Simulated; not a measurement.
# K2Br4Au2Li4Sb2, r2SCAN: a self-consistent calculation at fixed positions

Program: an electronic-structure code (development build), plane waves with its own PAW datasets. The cell is a stack of two films. It was generated, and needn't be a real material.

## Input

Lengths are in Å, energies in eV and positions fractional. Keys for the starting density, mixing and convergence are left out.

```yaml
crystal:
  lattice:
    - [4.851374, 0.008397, -0.000582]
    - [2.418415, -4.205159, -0.002939]
    - [-0.001987, 0.010449, 16.608669]
  atoms:
    - { symbol: K, position: [0.458869, 0.198301, 0.150122] }
    - { symbol: K, position: [0.789559, 0.546944, 0.456081] }
    - { symbol: Br, position: [0.796679, 0.54588, 0.22679] }
    - { symbol: Br, position: [0.120801, 0.868517, 0.530533] }
    - { symbol: Br, position: [0.140627, 0.875222, 0.072067] }
    - { symbol: Br, position: [0.455839, 0.19634, 0.381039] }
    - { symbol: Au, position: [0.949782, 0.783519, 0.739213] }
    - { symbol: Au, position: [0.297207, 0.095156, 0.91435] }
    - { symbol: Li, position: [0.623065, 0.447613, 0.691653] }
    - { symbol: Li, position: [0.961487, 0.780488, 0.875693] }
    - { symbol: Sb, position: [0.308022, 0.102319, 0.779467] }
    - { symbol: Sb, position: [0.61195, 0.444446, 0.961494] }
    - { symbol: Li, position: [0.270611, 0.129095, 0.646484] }
    - { symbol: Li, position: [0.617238, 0.448031, 0.824946] }
kpoints:
  mp_grid: { grid: [4, 4, 1], shift: [0.5, 0.5, 0.5] }
magnetization:
  spin_polarized: false
scf:
  occupations: { method: gaussian, width: 0.0222 }
  lower_state_search: "off"
hamiltonian:
  pseudopotentials: { kind: paw }
  xc: r2scan
basis:
  ecutwfc: 500
```

## Result

- Free energy: -54409.4834 eV per cell, -3886.3917 eV per atom (its zero depends on the PAW datasets)
- Energy extrapolated to zero smearing: -54409.4825 eV per cell
- Valence electrons: 126
- k-points at the start of the run: 8
- Spin: not polarised

Electrons near each atom are the smooth valence density's integral over a sphere (radii in Å: K 1.40, Br 1.40, Au 1.40, Li 1.40, Sb 1.40). The spheres may overlap, only waves up to 11 Å⁻¹ are summed, and the values aren't ionic charges.

| Atom | Electrons |
|---|---|
| K 1 | 7.89 |
| K 2 | 7.90 |
| Br 3 | 6.04 |
| Br 4 | 6.07 |
| Br 5 | 6.06 |
| Br 6 | 6.07 |
| Au 7 | 17.91 |
| Au 8 | 18.14 |
| Li 9 | 2.55 |
| Li 10 | 2.97 |
| Sb 11 | 13.57 |
| Sb 12 | 13.12 |
| Li 13 | 2.90 |
| Li 14 | 3.06 |

Long-wave Fourier components of the smooth valence density, as its integral over the cell times exp(-iG·r), in electrons:

| h k l | d, Å | Re | Im |
|---|---|---|---|
| 0 0 1 | 16.609 | 24.4 | 33.1 |
| 0 0 2 | 8.304 | -5.67 | 19.0 |
| 0 0 3 | 5.536 | -8.68 | -10.2 |
| 1 0 0 | 4.210 | -5.57 | -10.3 |
| 0 1 0 | 4.209 | 10.8 | -5.84 |
| 1 1 0 | 4.197 | -12.9 | -5.54 |
| 0 0 4 | 4.152 | 15.2 | 24.2 |
| 0 1 -1 | 4.082 | 12.8 | -28.5 |
| 1 0 1 | 4.081 | -1.83 | -0.94 |
| 1 0 -1 | 4.080 | -26.8 | -20.4 |
| 0 1 1 | 4.079 | -1.00 | 2.70 |
| 1 1 -1 | 4.070 | 2.66 | -1.83 |
| 1 1 1 | 4.068 | 1.36 | -11.9 |
| 0 1 -2 | 3.756 | -19.7 | -8.04 |

This state isn't known to be the ground state.
